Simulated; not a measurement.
# Cu2Mg2As4Mn2Rb, r2SCAN: a self-consistent calculation at fixed positions

Program: an electronic-structure code (development build), plane waves with its own PAW datasets. The cell is a stack of two films. It was generated, and needn't be a real material.

## Input

Lengths are in Å, energies in eV and positions fractional. Keys for the starting density, mixing and convergence are left out.

```yaml
crystal:
  lattice:
    - [4.534577, 0.010823, 0.045312]
    - [-2.276661, -3.965678, 0.014804]
    - [0.150444, -0.143613, 14.685862]
  atoms:
    - { symbol: Cu, position: [0.658553, 0.345688, 0.069039] }
    - { symbol: Cu, position: [0.040062, 0.066862, 0.32472] }
    - { symbol: Mg, position: [0.368552, 0.706123, 0.047342] }
    - { symbol: Mg, position: [0.661497, 0.393501, 0.290478] }
    - { symbol: As, position: [0.01809, 0.057747, 0.187963] }
    - { symbol: As, position: [0.334208, 0.75853, 0.382563] }
    - { symbol: Mn, position: [0.146877, 0.864354, 0.918778] }
    - { symbol: Mn, position: [0.746973, 0.106689, 0.49472] }
    - { symbol: As, position: [0.021078, 0.711004, 0.586508] }
    - { symbol: As, position: [0.716797, 0.132659, 0.834174] }
    - { symbol: Rb, position: [0.336921, 0.30568, 0.706082] }
kpoints:
  mp_grid: { grid: [5, 5, 2], shift: [0.5, 0.0, 0.0] }
magnetization:
  spin_polarized: false
scf:
  occupations: { method: fermi_dirac }
  lower_state_search: "off"
hamiltonian:
  pseudopotentials: { kind: paw }
  xc: r2scan
basis:
  ecutwfc: 500
```

## Result

- Free energy: -47650.6440 eV per cell, -4331.8767 eV per atom (its zero depends on the PAW datasets)
- Energy extrapolated to zero smearing: -47650.4308 eV per cell
- Valence electrons: 157
- k-points at the start of the run: 26
- Spin: not polarised

Electrons near each atom are the smooth valence density's integral over a sphere (radii in Å: Cu 1.40, Mg 1.40, As 1.40, Mn 1.40, Rb 1.40). The spheres may overlap, only waves up to 11 Å⁻¹ are summed, and the values aren't ionic charges.

| Atom | Electrons |
|---|---|
| Cu 1 | 18.20 |
| Cu 2 | 18.98 |
| Mg 3 | 8.93 |
| Mg 4 | 8.84 |
| As 5 | 14.28 |
| As 6 | 13.97 |
| Mn 7 | 13.99 |
| Mn 8 | 13.96 |
| As 9 | 13.81 |
| As 10 | 13.86 |
| Rb 11 | 7.56 |

Long-wave Fourier components of the smooth valence density, as its integral over the cell times exp(-iG·r), in electrons:

| h k l | d, Å | Re | Im |
|---|---|---|---|
| 0 0 1 | 14.682 | 0.76 | -25.1 |
| 0 0 2 | 7.341 | 6.42 | 12.7 |
| 0 0 3 | 4.894 | 8.84 | 0.86 |
| 0 1 0 | 3.960 | 29.3 | -10.6 |
| 1 -1 0 | 3.943 | -13.4 | -13.6 |
| 1 0 0 | 3.926 | 16.2 | 6.49 |
| 0 1 1 | 3.842 | -15.3 | -14.5 |
| 1 0 1 | 3.819 | -14.7 | -4.78 |
| 1 -1 1 | 3.816 | 2.15 | -35.4 |
| 0 1 -1 | 3.805 | 0.67 | -2.02 |
| 1 -1 -1 | 3.801 | -6.37 | 3.73 |
| 1 0 -1 | 3.767 | -13.3 | 8.73 |
| 0 0 4 | 3.670 | -15.1 | -33.4 |
| 0 1 2 | 3.514 | -13.3 | 46.3 |

This state isn't known to be the ground state.
